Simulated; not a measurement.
# Mg3Ir3Sm3, a composed functional: a self-consistent calculation at fixed positions

Program: an electronic-structure code (development build), plane waves with its own PAW datasets. The cell is a known structure type with other elements put in, then strained and with its atoms displaced. It was generated, and needn't be a real material.

## Input

Lengths are in Å, energies in eV and positions fractional. Keys for the starting density, mixing and convergence are left out.

```yaml
crystal:
  lattice:
    - [3.540353, 6.014771, -0.13053]
    - [-3.948644, 6.250498, 0.003872]
    - [-0.081541, -0.044365, 4.410004]
  atoms:
    - { symbol: Mg, position: [0.222813, 0.78869, 0.519834] }
    - { symbol: Mg, position: [0.753549, 0.003918, 0.535827] }
    - { symbol: Mg, position: [0.990833, 0.242999, 0.530173] }
    - { symbol: Ir, position: [0.997349, 0.988772, 0.001862] }
    - { symbol: Ir, position: [0.355316, 0.345043, 0.503389] }
    - { symbol: Ir, position: [0.650941, 0.663643, 0.510387] }
    - { symbol: Sm, position: [0.575608, 0.430523, 0.991778] }
    - { symbol: Sm, position: [0.41606, 0.99313, 0.029881] }
    - { symbol: Sm, position: [0.984373, 0.598591, 0.993716] }
kpoints:
  mp_grid: { grid: [3, 3, 4], shift: [0.5, 0.5, 0.5] }
magnetization:
  spin_polarized: false
scf:
  occupations: { method: cold, width: 0.092 }
  lower_state_search: "off"
hamiltonian:
  pseudopotentials: { kind: paw }
  xc: { exchange: { b88: 0.15, slater: 0.85 }, correlation: pbe }
basis:
  ecutwfc: 420
```

## Result

- Free energy: -64638.9204 eV per cell, -7182.1023 eV per atom (its zero depends on the PAW datasets)
- Energy extrapolated to zero smearing: -64638.8555 eV per cell
- Valence electrons: 129
- k-points at the start of the run: 18
- Spin: not polarised

Electrons near each atom are the smooth valence density's integral over a sphere (radii in Å: Mg 1.40, Ir 1.40, Sm 1.40). The spheres may overlap, only waves up to 11 Å⁻¹ are summed, and the values aren't ionic charges.

| Atom | Electrons |
|---|---|
| Mg 1 | 9.17 |
| Mg 2 | 9.16 |
| Mg 3 | 9.01 |
| Ir 4 | 15.91 |
| Ir 5 | 15.77 |
| Ir 6 | 15.84 |
| Sm 7 | 13.73 |
| Sm 8 | 13.66 |
| Sm 9 | 13.67 |

Long-wave Fourier components of the smooth valence density, as its integral over the cell times exp(-iG·r), in electrons:

| h k l | d, Å | Re | Im |
|---|---|---|---|
| 0 1 0 | 6.572 | 0.58 | 3.81 |
| 1 0 0 | 6.201 | -2.46 | 1.96 |
| 1 1 0 | 6.122 | 5.21 | 0.11 |
| 0 0 1 | 4.407 | -2.99 | 4.35 |
| 1 -1 0 | 3.736 | 17.9 | -8.00 |
| 0 1 1 | 3.696 | 7.50 | 1.54 |
| 1 2 0 | 3.685 | 16.5 | -5.16 |
| 1 0 -1 | 3.666 | 11.9 | -2.37 |
| 0 1 -1 | 3.625 | 6.96 | 4.20 |
| 1 1 -1 | 3.615 | 5.05 | -2.01 |
| 1 1 1 | 3.540 | 3.06 | 2.87 |
| 1 0 1 | 3.523 | 6.43 | 2.60 |
| 2 1 0 | 3.487 | 14.4 | 2.90 |
| 0 2 0 | 3.286 | 13.6 | 3.61 |

This state isn't known to be the ground state.
